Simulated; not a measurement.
# Cu4Au2Cl4, r2SCAN with spin-orbit coupling: a self-consistent calculation at fixed positions

Program: an electronic-structure code (development build), plane waves with its own PAW datasets. The cell is a known structure type with other elements put in, at an estimated volume. It was generated, and needn't be a real material.

## Input

Lengths are in Å, energies in eV and positions fractional. Keys for the starting density, mixing and convergence are left out.

```yaml
crystal:
  lattice:
    - [0.0, 5.062477, 3.933792]
    - [0.0, -5.062477, 3.933792]
    - [5.113086, 0.0, -3.933792]
  atoms:
    - { symbol: Cu, position: [0.0, 0.0, 0.0] }
    - { symbol: Cu, position: [0.5, 0.0, 0.5] }
    - { symbol: Cu, position: [0.5, 0.0, 0.0] }
    - { symbol: Cu, position: [0.5, 0.5, 0.5] }
    - { symbol: Au, position: [0.375, 0.125, 0.25] }
    - { symbol: Au, position: [0.625, 0.875, 0.75] }
    - { symbol: Cl, position: [0.074, 0.824, 0.648] }
    - { symbol: Cl, position: [0.676, 0.426, 0.852] }
    - { symbol: Cl, position: [0.926, 0.176, 0.352] }
    - { symbol: Cl, position: [0.324, 0.574, 0.148] }
kpoints:
  mp_grid: { grid: [4, 4, 4], shift: [0.5, 0.5, 0.0] }
magnetization:
  noncollinear: true
  spin_orbit: true
scf:
  occupations: { method: fermi_dirac }
hamiltonian:
  pseudopotentials: { kind: paw_fr }
  xc: r2scan
basis:
  ecutwfc: 500
```

## Result

- Free energy: -57118.4753 eV per cell, -5711.8475 eV per atom (its zero depends on the PAW datasets)
- Energy extrapolated to zero smearing: -57118.3919 eV per cell
- Valence electrons: 142
- k-points at the start of the run: 15
- Spin: spinor wavefunctions, with every site's spin moment under 0.01 μB

Electrons near each atom are the smooth valence density's integral over a sphere (radii in Å: Cu 1.40, Au 1.40, Cl 1.28). The spheres may overlap, only waves up to 11 Å⁻¹ are summed, and the values aren't ionic charges.

| Atom | Electrons |
|---|---|
| Cu 1 | 19.81 |
| Cu 2 | 19.81 |
| Cu 3 | 19.81 |
| Cu 4 | 19.81 |
| Au 5 | 19.13 |
| Au 6 | 19.13 |
| Cl 7 | 6.17 |
| Cl 8 | 6.17 |
| Cl 9 | 6.17 |
| Cl 10 | 6.17 |

Long-wave Fourier components of the smooth valence density, as its integral over the cell times exp(-iG·r), in electrons:

| h k l | d, Å | Re | Im |
|---|---|---|---|
| 0 1 0 | 5.309 | 52.0 | 0.00 |
| 0 1 -1 | 5.309 | 52.0 | 0.00 |
| 1 0 0 | 5.309 | -52.0 | 0.00 |
| 1 0 -1 | 5.309 | 52.0 | 0.00 |
| 1 -1 1 | 3.598 | -13.0 | 0.00 |
| 1 -1 -1 | 3.598 | 13.0 | 0.00 |
| 1 1 0 | 3.118 | -12.6 | 0.00 |
| 1 1 -2 | 3.118 | 12.6 | 0.00 |
| 0 2 -1 | 3.106 | 38.8 | 0.00 |
| 2 0 -1 | 3.106 | -38.8 | 0.00 |
| 0 1 1 | 2.988 | 4.49 | 0.00 |
| 0 1 -2 | 2.988 | 4.49 | 0.00 |
| 1 0 1 | 2.988 | 4.49 | 0.00 |
| 1 0 -2 | 2.988 | -4.49 | 0.00 |

This state isn't known to be the ground state.
